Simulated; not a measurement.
# PBO4CdCo3N, r2SCAN +U: a self-consistent calculation at fixed positions

Program: an electronic-structure code (development build), plane waves with its own PAW datasets. The cell is a stack of two films. It was generated, and needn't be a real material.

## Input

Lengths are in Å, energies in eV and positions fractional. Keys for the starting density, mixing and convergence are left out.

```yaml
crystal:
  lattice:
    - [4.023522, 0.000696, 0.003916]
    - [0.000696, 4.009079, -0.008042]
    - [0.007433, -0.015265, 7.574561]
  atoms:
    - { symbol: P, position: [0.756451, 0.252699, 0.288712] }
    - { symbol: B, position: [0.249862, 0.265481, 0.051913] }
    - { symbol: O, position: [0.058676, 0.396429, 0.168513] }
    - { symbol: O, position: [0.531369, 0.539695, 0.429517] }
    - { symbol: O, position: [0.502499, 0.122171, 0.179561] }
    - { symbol: O, position: [0.871287, 0.052508, 0.414693] }
    - { symbol: Cd, position: [0.017557, 0.362639, 0.632445] }
    - { symbol: Co, position: [0.014133, 0.859614, 0.846443] }
    - { symbol: Co, position: [0.514172, 0.391807, 0.830293] }
    - { symbol: Co, position: [0.487148, 0.877349, 0.602647] }
    - { symbol: "N", position: [0.494284, 0.909605, 0.824195] }
  symmetry: { detect: false, time_reversal: true }
kpoints:
  mp_grid: { grid: [5, 5, 3], shift: [0.0, 0.5, 0.5] }
magnetization:
  spin_polarized: true
scf:
  occupations: { method: cold, width: 0.1826 }
  lower_state_search: "off"
hamiltonian:
  pseudopotentials: { kind: paw }
  xc: r2scan
  hubbard:
    projectors: all-electron-ortho-atomic
    sites: [{ species: Co, l: d, u_eff: 3.71 }]
basis:
  ecutwfc: 500
```

## Result

- Free energy: -27227.3483 eV per cell, -2475.2135 eV per atom (its zero depends on the PAW datasets)
- Energy extrapolated to zero smearing: -27227.3472 eV per cell
- Valence electrons: 108
- k-points at the start of the run: 38
- Spin: collinear
- Total spin moment of the cell: about 1.4 μB

Electrons near each atom are the smooth valence density's integral over a sphere (radii in Å: P 1.39, B 1.15, O 0.95, Cd 1.40, Co 1.39, N 1.02). The spheres may overlap, only waves up to 11 Å⁻¹ are summed, and the values aren't ionic charges. The spin moments are the program's own, from other spheres that don't overlap.

| Atom | Electrons | Spin moment, μB |
|---|---|---|
| P 1 | 10.31 | 0.00 |
| B 2 | 4.38 | -0.02 |
| O 3 | 6.12 | 0.00 |
| O 4 | 5.74 | 0.02 |
| O 5 | 6.17 | 0.00 |
| O 6 | 6.21 | 0.01 |
| Cd 7 | 19.04 | 0.01 |
| Co 8 | 16.66 | -1.88 |
| Co 9 | 17.06 | 1.43 |
| Co 10 | 17.44 | 1.64 |
| N 11 | 5.12 | -0.09 |

Long-wave Fourier components of the smooth valence density, as its integral over the cell times exp(-iG·r), in electrons:

| h k l | d, Å | Re | Im |
|---|---|---|---|
| 0 0 1 | 7.574 | -9.71 | 34.5 |
| 1 0 0 | 4.024 | -4.35 | 0.58 |
| 0 1 0 | 4.009 | 0.46 | -9.26 |
| 0 0 2 | 3.787 | -13.2 | -0.24 |
| 1 0 1 | 3.556 | 6.09 | -5.54 |
| 1 0 -1 | 3.550 | -2.47 | -4.45 |
| 0 1 -1 | 3.549 | 8.33 | -0.10 |
| 0 1 1 | 3.538 | -8.83 | -1.59 |
| 1 1 0 | 2.840 | -0.63 | -2.20 |
| 1 -1 0 | 2.839 | -3.25 | 6.61 |
| 1 0 2 | 2.760 | -8.96 | -2.60 |
| 0 1 -2 | 2.759 | 12.0 | 4.15 |
| 1 0 -2 | 2.755 | 6.67 | 3.69 |
| 0 1 2 | 2.748 | -6.17 | 8.46 |

This state isn't known to be the ground state.
